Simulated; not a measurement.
# H4B4Co4, LDA: a self-consistent calculation at fixed positions

Program: an electronic-structure code (development build), plane waves with its own PAW datasets. The cell is a known structure type with other elements put in, then strained and with its atoms displaced. It was generated, and needn't be a real material.

## Input

Lengths are in Å, energies in eV and positions fractional. Keys for the starting density, mixing and convergence are left out.

```yaml
crystal:
  lattice:
    - [5.013316, 0.020754, -0.003534]
    - [0.011684, 2.884147, 0.001468]
    - [-0.004083, 0.003013, 5.821423]
  atoms:
    - { symbol: H, position: [0.045774, 0.2738, 0.181472] }
    - { symbol: H, position: [0.460774, 0.749858, 0.664774] }
    - { symbol: H, position: [0.534014, 0.218196, 0.344341] }
    - { symbol: H, position: [0.983609, 0.721172, 0.822112] }
    - { symbol: B, position: [0.267396, 0.266355, 0.851451] }
    - { symbol: B, position: [0.227461, 0.728744, 0.381507] }
    - { symbol: B, position: [0.780582, 0.232278, 0.645679] }
    - { symbol: B, position: [0.71594, 0.781841, 0.149756] }
    - { symbol: Co, position: [0.146556, 0.20878, 0.566839] }
    - { symbol: Co, position: [0.345706, 0.719916, 0.069859] }
    - { symbol: Co, position: [0.655297, 0.306396, 0.943141] }
    - { symbol: Co, position: [0.890868, 0.724034, 0.456972] }
kpoints:
  mp_grid: { grid: [4, 6, 3], shift: [0.5, 0.5, 0.0] }
magnetization:
  spin_polarized: false
scf:
  occupations: { method: fermi_dirac }
  lower_state_search: "off"
hamiltonian:
  pseudopotentials: { kind: paw }
  xc: lda
basis:
  ecutwfc: 420
```

## Result

- Free energy: -20901.8187 eV per cell, -1741.8182 eV per atom (its zero depends on the PAW datasets)
- Energy extrapolated to zero smearing: -20901.7213 eV per cell
- Valence electrons: 84
- k-points at the start of the run: 36
- Spin: not polarised

Electrons near each atom are the smooth valence density's integral over a sphere (radii in Å: H 0.66, B 1.15, Co 1.39). The spheres may overlap, only waves up to 11 Å⁻¹ are summed, and the values aren't ionic charges.

| Atom | Electrons |
|---|---|
| H 1 | 0.48 |
| H 2 | 0.48 |
| H 3 | 0.48 |
| H 4 | 0.49 |
| B 5 | 3.30 |
| B 6 | 3.71 |
| B 7 | 3.39 |
| B 8 | 3.21 |
| Co 9 | 18.72 |
| Co 10 | 17.87 |
| Co 11 | 17.94 |
| Co 12 | 18.52 |

Long-wave Fourier components of the smooth valence density, as its integral over the cell times exp(-iG·r), in electrons:

| h k l | d, Å | Re | Im |
|---|---|---|---|
| 0 0 1 | 5.821 | -1.14 | 1.30 |
| 1 0 0 | 5.013 | 3.85 | -2.64 |
| 1 0 -1 | 3.801 | -30.4 | 0.79 |
| 1 0 1 | 3.796 | -33.9 | 3.67 |
| 0 0 2 | 2.911 | 34.2 | -4.21 |
| 0 1 0 | 2.884 | -5.47 | 0.80 |
| 0 1 1 | 2.585 | 11.1 | 0.28 |
| 0 1 -1 | 2.583 | -24.6 | -1.88 |
| 1 0 -2 | 2.519 | 23.5 | 0.76 |
| 1 0 2 | 2.516 | -17.3 | 1.22 |
| 1 1 0 | 2.509 | 5.73 | -2.86 |
| 2 0 0 | 2.507 | -11.1 | -0.02 |
| 1 -1 0 | 2.491 | 1.24 | -5.98 |
| 1 1 1 | 2.304 | 32.9 | -1.45 |

This state isn't known to be the ground state.
